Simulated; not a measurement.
# Na2, PBEsol: a self-consistent calculation at fixed positions

Program: an electronic-structure code (development build), plane waves with its own PAW datasets. The cell is a known structure type with other elements put in, at an estimated volume. It was generated, and needn't be a real material.

## Input

Lengths are in Å, energies in eV and positions fractional. Keys for the starting density, mixing and convergence are left out.

```yaml
crystal:
  lattice:
    - [2.704891, 0.0, 0.0]
    - [1.352445, -2.790524, 0.0]
    - [0.0, 0.0, -4.68972]
  atoms:
    - { symbol: Na, position: [0.10228, 0.79544, 0.75] }
    - { symbol: Na, position: [0.89772, 0.20456, 0.25] }
kpoints:
  mp_grid: { grid: [7, 6, 4], shift: [0.5, 0.5, 0.5] }
magnetization:
  spin_polarized: false
scf:
  occupations: { method: fermi_dirac, width: 0.0183 }
  lower_state_search: "off"
hamiltonian:
  pseudopotentials: { kind: paw }
  xc: pbesol
basis:
  ecutwfc: 420
```

## Result

- Free energy: -2950.2304 eV per cell, -1475.1152 eV per atom (its zero depends on the PAW datasets)
- Energy extrapolated to zero smearing: -2950.2296 eV per cell
- Valence electrons: 18
- k-points at the start of the run: 42
- Spin: not polarised

Electrons near each atom are the smooth valence density's integral over a sphere (radii in Å: Na 1.40). The spheres may overlap, only waves up to 11 Å⁻¹ are summed, and the values aren't ionic charges.

| Atom | Electrons |
|---|---|
| Na 1 | 8.53 |
| Na 2 | 8.53 |

Long-wave Fourier components of the smooth valence density, as its integral over the cell times exp(-iG·r), in electrons:

| h k l | d, Å | Re | Im |
|---|---|---|---|
| 0 1 0 | 2.791 | 3.58 | 0.00 |
| 1 0 0 | 2.434 | 9.59 | 0.00 |
| 1 1 0 | 2.434 | 9.59 | 0.00 |
| 0 1 1 | 2.398 | -11.4 | 0.00 |
| 0 1 -1 | 2.398 | 11.4 | 0.00 |
| 0 0 2 | 2.345 | -11.7 | 0.00 |
| 1 0 1 | 2.160 | 6.71 | 0.00 |
| 1 0 -1 | 2.160 | -6.71 | 0.00 |
| 1 1 1 | 2.160 | -6.71 | 0.00 |
| 1 1 -1 | 2.160 | 6.71 | 0.00 |
| 0 1 2 | 1.795 | -2.74 | 0.00 |
| 0 1 -2 | 1.795 | -2.74 | 0.00 |
| 1 0 2 | 1.689 | -7.33 | 0.00 |
| 1 0 -2 | 1.689 | -7.33 | 0.00 |

This state isn't known to be the ground state.
